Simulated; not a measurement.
# La2Br4, PBEsol: a self-consistent calculation at fixed positions

Program: an electronic-structure code (development build), plane waves with its own PAW datasets. The cell is strained, with displaced atoms. It was generated, and needn't be a real material.

## Input

Lengths are in Å, energies in eV and positions fractional. Keys for the starting density, mixing and convergence are left out.

```yaml
crystal:
  lattice:
    - [1.972792, 3.514041, -0.014539]
    - [-2.055607, 3.561855, -0.022073]
    - [0.025548, -0.071684, 13.594568]
  atoms:
    - { symbol: La, position: [0.002005, 0.991393, 0.272227] }
    - { symbol: La, position: [0.958408, 0.002216, 0.735875] }
    - { symbol: Br, position: [0.331255, 0.33941, 0.407655] }
    - { symbol: Br, position: [0.488705, 0.673133, 0.911332] }
    - { symbol: Br, position: [0.344542, 0.29712, 0.128435] }
    - { symbol: Br, position: [0.667707, 0.672261, 0.615126] }
kpoints:
  mp_grid: { grid: [5, 5, 2], shift: [0.0, 0.0, 0.5] }
magnetization:
  spin_polarized: false
scf:
  occupations: { method: fermi_dirac }
  lower_state_search: "off"
hamiltonian:
  pseudopotentials: { kind: paw }
  xc: pbesol
basis:
  ecutwfc: 420
```

## Result

- Free energy: -23278.1504 eV per cell, -3879.6917 eV per atom (its zero depends on the PAW datasets)
- Energy extrapolated to zero smearing: -23278.0377 eV per cell
- Valence electrons: 50
- k-points at the start of the run: 25
- Spin: not polarised

Electrons near each atom are the smooth valence density's integral over a sphere (radii in Å: La 1.40, Br 1.40). The spheres may overlap, only waves up to 11 Å⁻¹ are summed, and the values aren't ionic charges.

| Atom | Electrons |
|---|---|
| La 1 | 8.22 |
| La 2 | 8.25 |
| Br 3 | 6.13 |
| Br 4 | 6.01 |
| Br 5 | 6.08 |
| Br 6 | 6.20 |

Long-wave Fourier components of the smooth valence density, as its integral over the cell times exp(-iG·r), in electrons:

| h k l | d, Å | Re | Im |
|---|---|---|---|
| 0 0 1 | 13.594 | -2.60 | -0.47 |
| 0 0 2 | 6.797 | -11.4 | -0.10 |
| 0 0 3 | 4.531 | 3.98 | 0.57 |
| 1 1 0 | 3.537 | 5.87 | 1.33 |
| 0 1 0 | 3.536 | 3.64 | 0.07 |
| 1 0 0 | 3.465 | 0.54 | -2.07 |
| 1 1 -1 | 3.432 | -4.50 | -3.38 |
| 0 1 -1 | 3.429 | 7.12 | 0.62 |
| 0 1 1 | 3.415 | -7.87 | 0.31 |
| 1 1 1 | 3.414 | 8.02 | 1.02 |
| 0 0 4 | 3.398 | -2.75 | 4.05 |
| 1 0 -1 | 3.359 | 4.16 | -1.23 |
| 1 0 1 | 3.356 | -9.39 | -2.78 |
| 1 1 -2 | 3.151 | -8.10 | -5.93 |

This state isn't known to be the ground state.
